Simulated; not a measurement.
# N4W4, PBE with spin-orbit coupling: a self-consistent calculation at fixed positions

Program: an electronic-structure code (development build), plane waves with its own PAW datasets. The cell is strained, with displaced atoms. It was generated, and needn't be a real material.

## Input

Lengths are in Å, energies in eV and positions fractional. Keys for the starting density, mixing and convergence are left out.

```yaml
crystal:
  lattice:
    - [4.150944, 0.147515, -0.050348]
    - [0.147515, 4.249851, -0.082108]
    - [-0.050348, -0.082108, 4.158693]
  atoms:
    - { symbol: "N", position: [0.487719, 0.992378, 0.996542] }
    - { symbol: "N", position: [0.997969, 0.990533, 0.48212] }
    - { symbol: "N", position: [0.014646, 0.509324, 0.005884] }
    - { symbol: "N", position: [0.498515, 0.513341, 0.506333] }
    - { symbol: W, position: [0.995084, 0.978562, 0.021491], spin: 1, spin_axis: [-0.0121, -0.01974, 0.99973] }
    - { symbol: W, position: [0.989373, 0.509208, 0.498005], spin: 1, spin_axis: [-0.0121, -0.01974, 0.99973] }
    - { symbol: W, position: [0.516415, 0.481647, 0.989158], spin: 1, spin_axis: [-0.0121, -0.01974, 0.99973] }
    - { symbol: W, position: [0.486963, 0.012173, 0.50378], spin: 1, spin_axis: [-0.0121, -0.01974, 0.99973] }
kpoints:
  mp_grid: { grid: [4, 4, 4], shift: [0.5, 0.5, 0.5] }
magnetization:
  noncollinear: true
  spin_orbit: true
scf:
  occupations: { method: gaussian, width: 0.1065 }
hamiltonian:
  pseudopotentials: { kind: paw_fr }
  xc: pbe
basis:
  ecutwfc: 420
```

## Result

- Free energy: -43169.7903 eV per cell, -5396.2238 eV per atom (its zero depends on the PAW datasets)
- Energy extrapolated to zero smearing: -43169.7769 eV per cell
- Valence electrons: 76
- k-points at the start of the run: 64
- Spin: spinor wavefunctions, with every site's spin moment under 0.01 μB

Electrons near each atom are the smooth valence density's integral over a sphere (radii in Å: N 1.02, W 1.40). The spheres may overlap, only waves up to 11 Å⁻¹ are summed, and the values aren't ionic charges.

| Atom | Electrons |
|---|---|
| N 1 | 5.35 |
| N 2 | 5.41 |
| N 3 | 5.38 |
| N 4 | 5.36 |
| W 5 | 13.49 |
| W 6 | 13.37 |
| W 7 | 13.36 |
| W 8 | 13.35 |

Long-wave Fourier components of the smooth valence density, as the integral over the cell of the density times exp(-iG·r), in electrons:

| h k l | d, Å | Re | Im |
|---|---|---|---|
| 0 1 0 | 4.240 | -0.03 | 0.99 |
| 0 0 1 | 4.155 | -0.10 | -0.89 |
| 1 0 0 | 4.143 | 0.05 | 0.51 |
| 1 1 0 | 3.071 | -0.06 | 1.34 |
| 0 1 -1 | 3.025 | -0.28 | 1.72 |
| 1 0 -1 | 2.967 | -0.01 | 3.03 |
| 0 1 1 | 2.913 | 0.18 | -1.38 |
| 1 0 1 | 2.902 | -0.01 | -1.94 |
| 1 -1 0 | 2.865 | -0.08 | -4.15 |
| 1 1 -1 | 2.523 | 11.9 | 1.87 |
| 1 1 1 | 2.420 | 11.3 | 0.56 |
| 1 -1 1 | 2.370 | 10.3 | -0.91 |
| 1 -1 -1 | 2.348 | 10.1 | 0.27 |
| 0 2 0 | 2.120 | 26.4 | 0.85 |

This state isn't known to be the ground state.
